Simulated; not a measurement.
# PrSi2, PBE: a self-consistent calculation at fixed positions

Program: an electronic-structure code (development build), plane waves with its own PAW datasets. The cell is a known structure type with other elements put in, then strained and with its atoms displaced. It was generated, and needn't be a real material.

## Input

Lengths are in Å, energies in eV and positions fractional. Keys for the starting density, mixing and convergence are left out.

```yaml
crystal:
  lattice:
    - [3.81523, 0.079003, -0.103744]
    - [-1.839196, 3.289919, -0.033624]
    - [-0.112141, -0.106713, 4.251081]
  atoms:
    - { symbol: Pr, position: [0.011244, 0.004899, 0.911395] }
    - { symbol: Si, position: [0.217942, 0.589935, 0.486963] }
    - { symbol: Si, position: [0.658659, 0.34179, 0.466339] }
kpoints:
  mp_grid: { grid: [5, 5, 4], shift: [0.5, 0.0, 0.0] }
magnetization:
  spin_polarized: false
scf:
  occupations: { method: fermi_dirac }
  lower_state_search: "off"
hamiltonian:
  pseudopotentials: { kind: paw }
  xc: pbe
basis:
  ecutwfc: 420
```

## Result

- Free energy: -8205.5274 eV per cell, -2735.1758 eV per atom (its zero depends on the PAW datasets)
- Energy extrapolated to zero smearing: -8205.3813 eV per cell
- Valence electrons: 21
- k-points at the start of the run: 51
- Spin: not polarised

Electrons near each atom are the smooth valence density's integral over a sphere (radii in Å: Pr 1.40, Si 1.40). The spheres may overlap, only waves up to 11 Å⁻¹ are summed, and the values aren't ionic charges.

| Atom | Electrons |
|---|---|
| Pr 1 | 10.63 |
| Si 2 | 4.18 |
| Si 3 | 4.12 |

Long-wave Fourier components of the smooth valence density, as its integral over the cell times exp(-iG·r), in electrons:

| h k l | d, Å | Re | Im |
|---|---|---|---|
| 0 0 1 | 4.243 | 2.71 | 3.79 |
| 1 0 0 | 3.362 | 6.09 | -0.67 |
| 0 1 0 | 3.324 | 4.33 | -0.66 |
| 1 -1 0 | 3.250 | 4.66 | -0.53 |
| 1 0 -1 | 2.731 | 3.94 | -2.83 |
| 0 1 -1 | 2.681 | 5.08 | -2.50 |
| 1 -1 -1 | 2.606 | 4.49 | -2.44 |
| 0 1 1 | 2.556 | 4.48 | 2.44 |
| 1 -1 1 | 2.555 | 4.31 | 2.31 |
| 1 0 1 | 2.549 | 3.88 | 2.10 |
| 0 0 2 | 2.121 | 1.50 | 2.52 |
| 1 1 0 | 1.949 | 2.09 | -0.29 |
| 2 -1 0 | 1.905 | 1.84 | -0.35 |
| 1 -2 0 | 1.884 | 1.82 | -0.01 |

This state isn't known to be the ground state.
